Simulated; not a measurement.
# Be4Co4, PBE: a self-consistent calculation at fixed positions

Program: an electronic-structure code (development build), plane waves with its own PAW datasets. The cell is disordered. It was generated, and needn't be a real material.

## Input

Lengths are in Å, energies in eV and positions fractional. Keys for the starting density, mixing and convergence are left out.

```yaml
crystal:
  lattice:
    - [3.857823, -0.763903, -0.011745]
    - [-0.074147, 4.649583, 0.216407]
    - [0.321137, -0.239576, 4.280319]
  atoms:
    - { symbol: Be, position: [0.437919, 0.017088, 0.240426] }
    - { symbol: Be, position: [0.988436, 0.692094, 0.689232] }
    - { symbol: Be, position: [0.933463, 0.561699, 0.209374] }
    - { symbol: Be, position: [0.082217, 0.345714, 0.859824] }
    - { symbol: Co, position: [0.92065, 0.998355, 0.364186] }
    - { symbol: Co, position: [0.405726, 0.056471, 0.737705] }
    - { symbol: Co, position: [0.346494, 0.42205, 0.412189] }
    - { symbol: Co, position: [0.527408, 0.663634, 0.963624] }
kpoints:
  mp_grid: { grid: [5, 4, 4], shift: [0.5, 0.5, 0.5] }
magnetization:
  spin_polarized: false
scf:
  occupations: { method: fermi_dirac }
  lower_state_search: "off"
hamiltonian:
  pseudopotentials: { kind: paw }
  xc: pbe
basis:
  ecutwfc: 420
```

## Result

- Free energy: -20872.6759 eV per cell, -2609.0845 eV per atom (its zero depends on the PAW datasets)
- Energy extrapolated to zero smearing: -20872.5241 eV per cell
- Valence electrons: 76
- k-points at the start of the run: 40
- Spin: not polarised

Electrons near each atom are the smooth valence density's integral over a sphere (radii in Å: Be 1.31, Co 1.39). The spheres may overlap, only waves up to 11 Å⁻¹ are summed, and the values aren't ionic charges.

| Atom | Electrons |
|---|---|
| Be 1 | 2.94 |
| Be 2 | 2.72 |
| Be 3 | 2.62 |
| Be 4 | 2.61 |
| Co 5 | 17.11 |
| Co 6 | 17.14 |
| Co 7 | 17.25 |
| Co 8 | 17.28 |

Long-wave Fourier components of the smooth valence density, as its integral over the cell times exp(-iG·r), in electrons:

| h k l | d, Å | Re | Im |
|---|---|---|---|
| 0 1 0 | 4.551 | 6.93 | 1.23 |
| 0 0 1 | 4.285 | -8.26 | -1.10 |
| 1 0 0 | 3.833 | -19.2 | -10.7 |
| 1 -1 0 | 3.291 | 22.9 | 10.5 |
| 0 1 1 | 3.130 | -7.60 | 21.8 |
| 0 1 -1 | 3.110 | -5.42 | 9.49 |
| 1 0 1 | 2.979 | -6.38 | -9.40 |
| 1 0 -1 | 2.748 | -17.3 | 23.2 |
| 1 -1 1 | 2.696 | 6.33 | -16.4 |
| 1 1 0 | 2.669 | 2.89 | 3.84 |
| 1 -1 -1 | 2.532 | -21.2 | 18.9 |
| 1 1 1 | 2.329 | 11.4 | -39.4 |
| 0 2 0 | 2.276 | 19.8 | -7.34 |
| 1 1 -1 | 2.207 | -16.3 | -4.96 |

This state isn't known to be the ground state.
